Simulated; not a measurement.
# Cd4Se8, a composed functional: a self-consistent calculation at fixed positions

Program: an electronic-structure code (development build), plane waves with its own PAW datasets. The cell is a slab in vacuum. It was generated, and needn't be a real material.

## Input

Lengths are in Å, energies in eV and positions fractional. Keys for the starting density, mixing and convergence are left out.

```yaml
crystal:
  lattice:
    - [4.320845, 0.0, 0.0]
    - [-2.070638, -8.151153, 0.0]
    - [0.0, 0.0, 31.03915076]
  atoms:
    - { symbol: Cd, position: [0.411901, 0.023942, 0.46071441] }
    - { symbol: Cd, position: [0.965183, 0.043085, 0.72274342] }
    - { symbol: Se, position: [0.820483, 0.272811, 0.46024617] }
    - { symbol: Se, position: [0.358507, 0.315452, 0.7261523] }
    - { symbol: Se, position: [0.632234, 0.006253, 0.2738477] }
    - { symbol: Se, position: [0.1212, 0.002614, 0.54593067] }
    - { symbol: Se, position: [0.637978, 0.721199, 0.45717519] }
    - { symbol: Se, position: [0.100354, 0.743633, 0.71685799] }
    - { symbol: Se, position: [0.181142, 0.016414, 0.38509467] }
    - { symbol: Se, position: [0.67521, 0.026756, 0.64363177] }
    - { symbol: Cd, position: [0.946616, 0.512166, 0.32957953] }
    - { symbol: Cd, position: [0.448263, 0.541419, 0.59264465] }
kpoints:
  mp_grid: { grid: [4, 3, 1], shift: [0.5, 0.5, 0.0] }
magnetization:
  spin_polarized: false
scf:
  occupations: { method: fermi_dirac, width: 0.0226 }
  lower_state_search: "off"
hamiltonian:
  pseudopotentials: { kind: paw }
  xc: { exchange: b88, correlation: pbe }
efield:
  axis: 3
  dipole_correction: true
basis:
  ecutwfc: 420
```

## Result

- Free energy: -76922.0748 eV per cell, -6410.1729 eV per atom (its zero depends on the PAW datasets)
- Energy extrapolated to zero smearing: -76922.0386 eV per cell
- Valence electrons: 208
- k-points at the start of the run: 6
- Spin: not polarised

Electrons near each atom are the smooth valence density's integral over a sphere (radii in Å: Cd 1.40, Se 1.40). The spheres may overlap, only waves up to 11 Å⁻¹ are summed, and the values aren't ionic charges.

| Atom | Electrons |
|---|---|
| Cd 1 | 18.77 |
| Cd 2 | 18.66 |
| Se 3 | 14.74 |
| Se 4 | 14.70 |
| Se 5 | 14.47 |
| Se 6 | 14.53 |
| Se 7 | 14.54 |
| Se 8 | 14.59 |
| Se 9 | 14.62 |
| Se 10 | 14.54 |
| Cd 11 | 18.50 |
| Cd 12 | 18.49 |

Long-wave Fourier components of the smooth valence density, as its integral over the cell times exp(-iG·r), in electrons:

| h k l | d, Å | Re | Im |
|---|---|---|---|
| 0 0 1 | 31.039 | -125 | 22.1 |
| 0 0 2 | 15.520 | -9.65 | 2.13 |
| 0 0 3 | 10.346 | 30.8 | -38.1 |
| 0 1 0 | 8.151 | 48.2 | -5.32 |
| 0 1 1 | 7.884 | -25.8 | 6.41 |
| 0 1 -1 | 7.884 | -30.7 | -4.37 |
| 0 0 4 | 7.760 | 32.3 | 30.6 |
| 0 1 2 | 7.216 | 4.54 | 2.99 |
| 0 1 -2 | 7.216 | -2.46 | 3.30 |
| 0 1 3 | 6.403 | -16.9 | -16.2 |
| 0 1 -3 | 6.403 | 2.82 | 20.2 |
| 0 0 5 | 6.208 | -38.8 | -0.54 |
| 0 1 4 | 5.620 | 32.3 | 26.6 |
| 0 1 -4 | 5.620 | 18.5 | -42.6 |

This state isn't known to be the ground state.
